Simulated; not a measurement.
# LaB5Si, PBE: a self-consistent calculation at fixed positions

Program: an electronic-structure code (development build), plane waves with its own PAW datasets. The cell is a crystal's, with a point defect. It was generated, and needn't be a real material.

## Input

Lengths are in Å, energies in eV and positions fractional. Keys for the starting density, mixing and convergence are left out.

```yaml
crystal:
  lattice:
    - [4.291306, 0.010082, -0.022429]
    - [0.010082, 4.272254, -0.001826]
    - [-0.022429, -0.001826, 4.300737]
  atoms:
    - { symbol: La, position: [0.0228, 0.007916, 0.014849] }
    - { symbol: B, position: [0.512664, 0.507036, 0.250942] }
    - { symbol: B, position: [0.472541, 0.49756, 0.815828] }
    - { symbol: B, position: [0.244901, 0.509643, 0.522556] }
    - { symbol: B, position: [0.789846, 0.511625, 0.458687] }
    - { symbol: Si, position: [0.457636, 0.166025, 0.477278] }
    - { symbol: B, position: [0.475509, 0.824015, 0.520251] }
kpoints:
  mp_grid: { grid: [4, 4, 4], shift: [0.5, 0.5, 0.0] }
magnetization:
  spin_polarized: false
scf:
  occupations: { method: fermi_dirac }
  lower_state_search: "off"
hamiltonian:
  pseudopotentials: { kind: paw }
  xc: pbe
basis:
  ecutwfc: 420
```

## Result

- Free energy: -7660.4455 eV per cell, -1094.3494 eV per atom (its zero depends on the PAW datasets)
- Energy extrapolated to zero smearing: -7660.4116 eV per cell
- Valence electrons: 30
- k-points at the start of the run: 32
- Spin: not polarised

Electrons near each atom are the smooth valence density's integral over a sphere (radii in Å: La 1.40, B 1.15, Si 1.40). The spheres may overlap, only waves up to 11 Å⁻¹ are summed, and the values aren't ionic charges.

| Atom | Electrons |
|---|---|
| La 1 | 8.24 |
| B 2 | 3.94 |
| B 3 | 3.27 |
| B 4 | 3.89 |
| B 5 | 3.32 |
| Si 6 | 5.56 |
| B 7 | 3.88 |

Long-wave Fourier components of the smooth valence density, as its integral over the cell times exp(-iG·r), in electrons:

| h k l | d, Å | Re | Im |
|---|---|---|---|
| 0 0 1 | 4.301 | -1.23 | -1.09 |
| 1 0 0 | 4.291 | -1.51 | -2.13 |
| 0 1 0 | 4.272 | 0.13 | 0.00 |
| 1 0 -1 | 3.054 | 4.85 | 0.29 |
| 1 1 0 | 3.035 | 5.10 | -1.19 |
| 0 1 -1 | 3.032 | 5.24 | -0.67 |
| 0 1 1 | 3.030 | 4.79 | -0.72 |
| 1 0 1 | 3.022 | 6.44 | -0.30 |
| 1 -1 0 | 3.021 | 5.29 | -0.14 |
| 1 1 -1 | 2.489 | 4.73 | 0.32 |
| 1 -1 -1 | 2.480 | 4.99 | -0.08 |
| 1 1 1 | 2.470 | 3.45 | -0.31 |
| 1 -1 1 | 2.464 | 3.21 | -1.01 |
| 0 0 2 | 2.150 | 2.83 | 0.25 |

This state isn't known to be the ground state.
